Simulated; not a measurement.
# LuO6RuBa2, PBE: a self-consistent calculation at fixed positions

Program: an electronic-structure code (development build), plane waves with its own PAW datasets. The cell is strained, with displaced atoms. It was generated, and needn't be a real material.

## Input

Lengths are in Å, energies in eV and positions fractional. Keys for the starting density, mixing and convergence are left out.

```yaml
crystal:
  lattice:
    - [0.029175, 4.074728, 4.196165]
    - [4.136666, -0.013609, 4.238948]
    - [4.07469, 4.055536, 0.048367]
  atoms:
    - { symbol: Lu, position: [0.961221, 0.034489, 0.002894] }
    - { symbol: O, position: [0.738196, 0.273132, 0.241687] }
    - { symbol: O, position: [0.267205, 0.778877, 0.249478] }
    - { symbol: O, position: [0.244996, 0.741081, 0.73933] }
    - { symbol: O, position: [0.725004, 0.266545, 0.720791] }
    - { symbol: O, position: [0.252915, 0.269826, 0.733162] }
    - { symbol: O, position: [0.719692, 0.732715, 0.271665] }
    - { symbol: Ru, position: [0.524233, 0.498249, 0.487214] }
    - { symbol: Ba, position: [0.242911, 0.260862, 0.232767] }
    - { symbol: Ba, position: [0.75566, 0.741619, 0.741817] }
kpoints:
  mp_grid: { grid: [4, 4, 4], shift: [0.5, 0.5, 0.5] }
magnetization:
  spin_polarized: false
scf:
  occupations: { method: fermi_dirac }
  lower_state_search: "off"
hamiltonian:
  pseudopotentials: { kind: paw }
  xc: pbe
basis:
  ecutwfc: 420
```

## Result

- Free energy: -35922.7989 eV per cell, -3592.2799 eV per atom (its zero depends on the PAW datasets)
- Energy extrapolated to zero smearing: -35922.6774 eV per cell
- Valence electrons: 97
- k-points at the start of the run: 32
- Spin: not polarised

Electrons near each atom are the smooth valence density's integral over a sphere (radii in Å: Lu 1.40, O 0.95, Ru 1.40, Ba 1.40). The spheres may overlap, only waves up to 11 Å⁻¹ are summed, and the values aren't ionic charges.

| Atom | Electrons |
|---|---|
| Lu 1 | 23.43 |
| O 2 | 5.79 |
| O 3 | 5.65 |
| O 4 | 5.64 |
| O 5 | 5.82 |
| O 6 | 5.65 |
| O 7 | 5.76 |
| Ru 8 | 16.29 |
| Ba 9 | 7.40 |
| Ba 10 | 7.40 |

Long-wave Fourier components of the smooth valence density, as its integral over the cell times exp(-iG·r), in electrons:

| h k l | d, Å | Re | Im |
|---|---|---|---|
| 0 1 0 | 4.800 | 5.21 | -4.59 |
| 1 1 1 | 4.778 | 3.46 | 0.77 |
| 1 0 0 | 4.735 | 5.62 | 6.58 |
| 0 0 1 | 4.705 | 6.41 | -1.39 |
| 1 1 0 | 4.193 | 31.4 | -3.04 |
| 0 1 1 | 4.090 | 30.6 | -5.26 |
| 1 0 1 | 4.072 | 31.1 | 3.43 |
| 1 2 1 | 2.961 | 23.6 | -5.66 |
| 2 1 1 | 2.923 | 23.9 | 2.62 |
| 0 1 -1 | 2.919 | 23.8 | -3.46 |
| 1 -1 0 | 2.897 | 21.9 | 4.61 |
| 1 0 -1 | 2.896 | 22.9 | 0.38 |
| 1 1 2 | 2.874 | 23.9 | -0.26 |
| 1 2 0 | 2.532 | 10.5 | -2.10 |

This state isn't known to be the ground state.
